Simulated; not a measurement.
# ZrMn3N, HSE06: a self-consistent calculation at fixed positions

Program: an electronic-structure code (development build), plane waves with its own PAW datasets. The cell is a known structure type with other elements put in, at an estimated volume. It was generated, and needn't be a real material.

## Input

Lengths are in Å, energies in eV and positions fractional. Keys for the starting density, mixing and convergence are left out.

```yaml
crystal:
  lattice:
    - [3.86144834, 0.0, 0.0]
    - [0.0, 3.86144834, 0.0]
    - [0.0, 0.0, 3.86144834]
  atoms:
    - { symbol: Zr, position: [0.0, 0.0, 0.0] }
    - { symbol: Mn, position: [0.0, 0.5, 0.5], spin: 4.5 }
    - { symbol: Mn, position: [0.5, 0.0, 0.5], spin: 4.5 }
    - { symbol: Mn, position: [0.5, 0.5, 0.0], spin: 4.5 }
    - { symbol: "N", position: [0.5, 0.5, 0.5] }
kpoints:
  mp_grid: { grid: [5, 5, 5], shift: [0, 0, 0] }
magnetization:
  spin_polarized: true
scf:
  occupations: { method: fermi_dirac, width: 0.0528 }
hamiltonian:
  pseudopotentials: { kind: paw }
  xc: hse06
basis:
  ecutwfc: 420
```

## Result

- Free energy: -16263.3757 eV per cell, -3252.6751 eV per atom (its zero depends on the PAW datasets)
- Energy extrapolated to zero smearing: -16263.3703 eV per cell
- Valence electrons: 62
- k-points at the start of the run: 10
- Spin: collinear
- Total spin moment of the cell: about 8.0 μB

Electrons near each atom are the smooth valence density's integral over a sphere (radii in Å: Zr 1.40, Mn 1.40, N 1.02). The spheres may overlap, only waves up to 11 Å⁻¹ are summed, and the values aren't ionic charges. The spin moments are the program's own, from other spheres that don't overlap.

| Atom | Electrons | Spin moment, μB |
|---|---|---|
| Zr 1 | 10.46 | -0.95 |
| Mn 2 | 15.28 | 2.92 |
| Mn 3 | 15.28 | 2.92 |
| Mn 4 | 15.28 | 2.92 |
| N 5 | 5.31 | -0.07 |

Long-wave Fourier components of the smooth valence density, as its integral over the cell times exp(-iG·r), in electrons:

| h k l | d, Å | Re | Im |
|---|---|---|---|
| 0 0 1 | 3.861 | -8.09 | 0.00 |
| 0 1 0 | 3.861 | -8.09 | 0.00 |
| 1 0 0 | 3.861 | -8.09 | 0.00 |
| 0 1 1 | 2.731 | -1.43 | 0.00 |
| 0 1 -1 | 2.731 | -1.43 | 0.00 |
| 1 0 1 | 2.731 | -1.43 | 0.00 |
| 1 0 -1 | 2.731 | -1.43 | 0.00 |
| 1 1 0 | 2.731 | -1.43 | 0.00 |
| 1 -1 0 | 2.731 | -1.43 | 0.00 |
| 1 1 1 | 2.229 | 26.3 | 0.00 |
| 1 1 -1 | 2.229 | 26.3 | 0.00 |
| 1 -1 1 | 2.229 | 26.3 | 0.00 |
| 1 -1 -1 | 2.229 | 26.3 | 0.00 |
| 0 0 2 | 1.931 | 26.6 | 0.00 |

This state isn't known to be the ground state.
